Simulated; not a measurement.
# S8Tl4In4, a composed functional: a self-consistent calculation at fixed positions

Program: an electronic-structure code (development build), plane waves with its own PAW datasets. The cell is a slab in vacuum. It was generated, and needn't be a real material.

## Input

Lengths are in Å, energies in eV and positions fractional. Keys for the starting density, mixing and convergence are left out.

```yaml
crystal:
  lattice:
    - [3.800964, 0.0, 0.0]
    - [0.707958, -14.942367, 0.0]
    - [0.0, 0.0, 17.922948]
  atoms:
    - { symbol: S, position: [0.785976, 0.595648, 0.032584] }
    - { symbol: S, position: [0.253097, 0.581837, 0.221505] }
    - { symbol: S, position: [0.735839, 0.10759, 0.164843] }
    - { symbol: S, position: [0.268327, 0.098468, 0.339738] }
    - { symbol: S, position: [0.756379, 0.904066, 0.021825] }
    - { symbol: S, position: [0.245141, 0.906862, 0.218422] }
    - { symbol: S, position: [0.745687, 0.412473, 0.159288] }
    - { symbol: S, position: [0.186705, 0.408091, 0.352622] }
    - { symbol: Tl, position: [0.787914, 0.250671, 0.037763] }
    - { symbol: Tl, position: [0.302673, 0.2547, 0.219303] }
    - { symbol: Tl, position: [0.745937, 0.752716, 0.155325] }
    - { symbol: Tl, position: [0.223705, 0.753244, 0.344329] }
    - { symbol: In, position: [0.263991, 0.017498, 0.099733] }
    - { symbol: In, position: [0.73558, 0.016636, 0.287373] }
    - { symbol: In, position: [0.197463, 0.513502, 0.088039] }
    - { symbol: In, position: [0.706642, 0.504953, 0.288434] }
kpoints:
  mp_grid: { grid: [5, 2, 1], shift: [0.5, 0.0, 0.0] }
magnetization:
  spin_polarized: false
scf:
  occupations: { method: fermi_dirac }
  lower_state_search: "off"
hamiltonian:
  pseudopotentials: { kind: paw }
  xc: { exchange: { pbe: 0.44, rpbe: 0.56 }, correlation: lyp }
basis:
  ecutwfc: 420
```

## Result

- Free energy: -75391.2132 eV per cell, -4711.9508 eV per atom (its zero depends on the PAW datasets)
- Energy extrapolated to zero smearing: -75391.1085 eV per cell
- Valence electrons: 152
- k-points at the start of the run: 6
- Spin: not polarised

Electrons near each atom are the smooth valence density's integral over a sphere (radii in Å: S 1.32, Tl 1.40, In 1.40). The spheres may overlap, only waves up to 11 Å⁻¹ are summed, and the values aren't ionic charges.

| Atom | Electrons |
|---|---|
| S 1 | 5.37 |
| S 2 | 5.40 |
| S 3 | 5.37 |
| S 4 | 5.32 |
| S 5 | 4.98 |
| S 6 | 5.25 |
| S 7 | 5.27 |
| S 8 | 5.12 |
| Tl 9 | 11.13 |
| Tl 10 | 11.18 |
| Tl 11 | 11.15 |
| Tl 12 | 11.11 |
| In 13 | 11.30 |
| In 14 | 11.49 |
| In 15 | 11.57 |
| In 16 | 11.46 |

Long-wave Fourier components of the smooth valence density, as the integral over the cell of the density times exp(-iG·r), in electrons:

| h k l | d, Å | Re | Im |
|---|---|---|---|
| 0 0 1 | 17.923 | 43.2 | -108 |
| 0 1 0 | 14.942 | -0.85 | -1.81 |
| 0 1 1 | 11.477 | -0.18 | -6.13 |
| 0 1 -1 | 11.477 | -0.63 | -6.20 |
| 0 0 2 | 8.961 | -30.2 | -28.3 |
| 0 1 2 | 7.685 | -7.03 | -1.94 |
| 0 1 -2 | 7.685 | 3.47 | -1.98 |
| 0 2 0 | 7.471 | 16.1 | -6.13 |
| 0 2 1 | 6.896 | -0.41 | -16.2 |
| 0 2 -1 | 6.896 | 9.20 | 10.5 |
| 0 0 3 | 5.974 | 15.0 | -6.86 |
| 0 2 2 | 5.739 | -8.90 | -1.83 |
| 0 2 -2 | 5.739 | -3.07 | 4.54 |
| 0 1 3 | 5.547 | 1.55 | 2.13 |

This state isn't known to be the ground state.
